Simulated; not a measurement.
# Eu2Ni6, PBE +U: a self-consistent calculation at fixed positions

Program: an electronic-structure code (development build), plane waves with its own PAW datasets. The cell is a known structure type with other elements put in, at an estimated volume. It was generated, and needn't be a real material.

## Input

Lengths are in Å, energies in eV and positions fractional. Keys for the starting density, mixing and convergence are left out.

```yaml
crystal:
  lattice:
    - [5.57850891, 0.0, 0.0]
    - [0.0, 4.63781903, 0.0]
    - [0.0, 0.0, 4.94409006]
  atoms:
    - { symbol: Eu, position: [0.0, 0.0, 0.667], spin: 7.0 }
    - { symbol: Eu, position: [0.5, 0.5, 0.333], spin: 7.0 }
    - { symbol: Ni, position: [0.25, 0.0, 0.167], spin: 2.0 }
    - { symbol: Ni, position: [0.75, 0.0, 0.167], spin: 2.0 }
    - { symbol: Ni, position: [0.75, 0.5, 0.833], spin: 2.0 }
    - { symbol: Ni, position: [0.25, 0.5, 0.833], spin: 2.0 }
    - { symbol: Ni, position: [0.0, 0.5, 0.333], spin: 2.0 }
    - { symbol: Ni, position: [0.5, 0.0, 0.667], spin: 2.0 }
kpoints:
  mp_grid: { grid: [3, 4, 4], shift: [0.5, 0.5, 0.0] }
magnetization:
  spin_polarized: true
scf:
  occupations: { method: fermi_dirac }
hamiltonian:
  pseudopotentials: { kind: paw }
  xc: pbe
  hubbard:
    projectors: all-electron-ortho-atomic
    sites:
      - { species: Eu, l: f, u_eff: 2.26 }
      - { species: Ni, l: d, u_eff: 5.88 }
basis:
  ecutwfc: 420
```

## Result

- Free energy: -52556.2563 eV per cell, -6569.5320 eV per atom (its zero depends on the PAW datasets)
- Energy extrapolated to zero smearing: -52556.1624 eV per cell
- Valence electrons: 142
- k-points at the start of the run: 24 (the crystal's symmetry wasn't imposed)
- Spin: collinear
- Total spin moment of the cell: about 8.3 μB

Electrons near each atom are the smooth valence density's integral over a sphere (radii in Å: Eu 1.40, Ni 1.38). The spheres may overlap, only waves up to 11 Å⁻¹ are summed, and the values aren't ionic charges. The spin moments are the program's own, from other spheres that don't overlap.

| Atom | Electrons | Spin moment, μB |
|---|---|---|
| Eu 1 | 15.02 | 6.65 |
| Eu 2 | 15.02 | 6.65 |
| Ni 3 | 17.39 | -0.94 |
| Ni 4 | 17.39 | -0.94 |
| Ni 5 | 17.39 | -0.94 |
| Ni 6 | 17.39 | -0.94 |
| Ni 7 | 17.42 | -0.94 |
| Ni 8 | 17.42 | -0.94 |

Long-wave Fourier components of the smooth valence density, as its integral over the cell times exp(-iG·r), in electrons:

| h k l | d, Å | Re | Im |
|---|---|---|---|
| 0 0 1 | 4.944 | 2.60 | 0.00 |
| 1 0 1 | 3.700 | 0.00 | -5.86 |
| 1 0 -1 | 3.700 | 0.00 | 5.86 |
| 1 1 0 | 3.566 | -6.95 | 0.00 |
| 1 -1 0 | 3.566 | -6.96 | 0.00 |
| 0 1 1 | 3.382 | 0.00 | -6.36 |
| 0 1 -1 | 3.382 | 0.00 | 6.36 |
| 1 1 1 | 2.892 | 4.13 | 0.00 |
| 1 1 -1 | 2.892 | 4.13 | 0.00 |
| 1 -1 1 | 2.892 | 4.03 | 0.00 |
| 1 -1 -1 | 2.892 | 4.03 | 0.00 |
| 2 0 0 | 2.789 | -8.02 | 0.00 |
| 0 0 2 | 2.472 | -45.0 | 0.00 |
| 2 0 1 | 2.429 | -43.9 | 0.00 |

A later search on this cell and these settings reached a lower state, so the state above isn't the ground state.
